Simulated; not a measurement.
# Sr6As6, a composed functional: a self-consistent calculation at fixed positions

Program: an electronic-structure code (development build), plane waves with its own PAW datasets. The cell is a known structure type with other elements put in, then strained and with its atoms displaced. It was generated, and needn't be a real material.

## Input

Lengths are in Å, energies in eV and positions fractional. Keys for the starting density, mixing and convergence are left out.

```yaml
crystal:
  lattice:
    - [8.14202, -0.011251, 0.004915]
    - [-4.080754, 7.018509, -0.001638]
    - [0.003703, 0.000713, 6.179481]
  atoms:
    - { symbol: Sr, position: [0.666039, 0.009943, 0.512603] }
    - { symbol: Sr, position: [0.361285, 0.358196, 0.497901] }
    - { symbol: Sr, position: [0.991859, 0.633249, 0.499691] }
    - { symbol: As, position: [0.998619, 0.992296, 0.284066] }
    - { symbol: As, position: [0.995972, 0.999932, 0.717562] }
    - { symbol: As, position: [0.332645, 0.669165, 0.201624] }
    - { symbol: As, position: [0.328652, 0.662509, 0.777503] }
    - { symbol: As, position: [0.660786, 0.338046, 0.216426] }
    - { symbol: As, position: [0.667308, 0.336393, 0.789684] }
    - { symbol: Sr, position: [0.31665, 0.999629, 0.999842] }
    - { symbol: Sr, position: [0.686124, 0.683707, 0.0082] }
    - { symbol: Sr, position: [0.007018, 0.317044, 0.005231] }
kpoints:
  mp_grid: { grid: [3, 3, 3], shift: [0.5, 0.0, 0.0] }
magnetization:
  spin_polarized: false
scf:
  occupations: { method: fermi_dirac }
  lower_state_search: "off"
hamiltonian:
  pseudopotentials: { kind: paw }
  xc: { exchange: b88, correlation: vwn5 }
basis:
  ecutwfc: 420
```

## Result

- Free energy: -51043.5035 eV per cell, -4253.6253 eV per atom (its zero depends on the PAW datasets)
- Energy extrapolated to zero smearing: -51043.5014 eV per cell
- Valence electrons: 150
- k-points at the start of the run: 14
- Spin: not polarised

Electrons near each atom are the smooth valence density's integral over a sphere (radii in Å: Sr 1.40, As 1.40). The spheres may overlap, only waves up to 11 Å⁻¹ are summed, and the values aren't ionic charges.

| Atom | Electrons |
|---|---|
| Sr 1 | 8.07 |
| Sr 2 | 8.07 |
| Sr 3 | 8.08 |
| As 4 | 14.14 |
| As 5 | 14.14 |
| As 6 | 14.17 |
| As 7 | 14.16 |
| As 8 | 14.18 |
| As 9 | 14.18 |
| Sr 10 | 8.11 |
| Sr 11 | 8.13 |
| Sr 12 | 8.11 |

Long-wave Fourier components of the smooth valence density, as the integral over the cell of the density times exp(-iG·r), in electrons:

| h k l | d, Å | Re | Im |
|---|---|---|---|
| 1 -1 0 | 7.050 | 1.01 | -0.60 |
| 1 0 0 | 7.033 | 0.46 | 0.93 |
| 0 1 0 | 7.013 | -1.66 | 0.20 |
| 0 0 1 | 6.179 | 7.06 | 0.18 |
| 1 -1 1 | 4.649 | -10.1 | -1.32 |
| 1 -1 -1 | 4.645 | -6.27 | 1.00 |
| 1 0 1 | 4.645 | -8.81 | -1.32 |
| 1 0 -1 | 4.639 | -8.61 | -1.90 |
| 0 1 1 | 4.637 | -7.26 | 1.21 |
| 0 1 -1 | 4.636 | -8.45 | 0.39 |
| 2 -1 0 | 4.071 | 52.8 | 3.31 |
| 1 -2 0 | 4.059 | 53.7 | 1.16 |
| 1 1 0 | 4.050 | 53.8 | 1.59 |
| 2 -2 0 | 3.525 | -1.03 | -1.27 |

This state isn't known to be the ground state.
